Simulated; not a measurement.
# Si3N4, a composed functional: a self-consistent calculation at fixed positions

Program: an electronic-structure code (development build), plane waves with its own PAW datasets. The system is an isolated atom, molecule or cluster in a periodic box.

## Input

Lengths are in Å, energies in eV and positions fractional. Keys for the starting density, mixing and convergence are left out.

```yaml
crystal:
  lattice:
    - [11.977291, 0.0, 0.0]
    - [0.0, 11.73602, 0.0]
    - [0.0, 0.0, 10.997933]
  atoms:
    - { symbol: Si, position: [0.567245622, 0.431178392, 0.436539668], spin: 0.2857 }
    - { symbol: "N", position: [0.480178754, 0.528998433, 0.43066387], spin: 0.2857 }
    - { symbol: "N", position: [0.554986264, 0.333778158, 0.34726604], spin: 0.2857 }
    - { symbol: Si, position: [0.414609873, 0.639194331, 0.460481035], spin: 0.2857 }
    - { symbol: "N", position: [0.313535962, 0.666221842, 0.389160521], spin: 0.2857 }
    - { symbol: "N", position: [0.584333454, 0.377668417, 0.578774585], spin: 0.2857 }
    - { symbol: Si, position: [0.686464038, 0.349170246, 0.65273396], spin: 0.2857 }
kpoints:
  mp_grid: { grid: [1, 1, 1], shift: [0, 0, 0] }
magnetization:
  spin_polarized: true
scf:
  occupations: { method: fermi_dirac }
hamiltonian:
  pseudopotentials: { kind: paw }
  xc:
    exchange: pbe
    correlation: pbe
    exx: { coeff: 0.449, omega: 0.313 }
basis:
  ecutwfc: 420
```

## Result

- Free energy: -3432.5242 eV per cell, -490.3606 eV per atom (its zero depends on the PAW datasets)
- Energy extrapolated to zero smearing: -3432.5237 eV per cell
- Valence electrons: 32
- k-points at the start of the run: 1
- Spin: collinear
- Total spin moment of the cell: about 2.0 μB

Electrons near each atom are the smooth valence density's integral over a sphere (radii in Å: Si 1.40, N 1.02). The spheres may overlap, only waves up to 11 Å⁻¹ are summed, and the values aren't ionic charges. The spin moments are the program's own, from other spheres that don't overlap.

| Atom | Electrons | Spin moment, μB |
|---|---|---|
| Si 1 | 6.22 | -0.01 |
| N 2 | 5.32 | 0.17 |
| N 3 | 4.74 | 0.79 |
| Si 4 | 5.52 | -0.04 |
| N 5 | 4.82 | 0.42 |
| N 6 | 5.25 | 0.03 |
| Si 7 | 4.13 | 0.00 |

Long-wave Fourier components of the smooth valence density, as its integral over the cell times exp(-iG·r), in electrons:

| h k l | d, Å | Re | Im |
|---|---|---|---|
| 1 0 0 | 11.977 | -23.5 | 1.59 |
| 0 1 0 | 11.736 | -20.9 | -4.19 |
| 0 0 1 | 10.998 | -24.0 | -6.56 |
| 1 1 0 | 8.383 | 27.6 | 3.20 |
| 1 -1 0 | 8.383 | 4.71 | -6.11 |
| 1 0 1 | 8.101 | 12.7 | 5.59 |
| 1 0 -1 | 8.101 | 23.5 | -6.10 |
| 0 1 1 | 8.025 | 19.7 | 5.70 |
| 0 1 -1 | 8.025 | 12.8 | -2.28 |
| 1 1 1 | 6.667 | -18.3 | -7.26 |
| 1 1 -1 | 6.667 | -23.6 | 3.45 |
| 1 -1 1 | 6.667 | -1.48 | 1.10 |
| 1 -1 -1 | 6.667 | -8.16 | 5.26 |
| 2 0 0 | 5.989 | 8.35 | -4.11 |

This state isn't known to be the ground state.
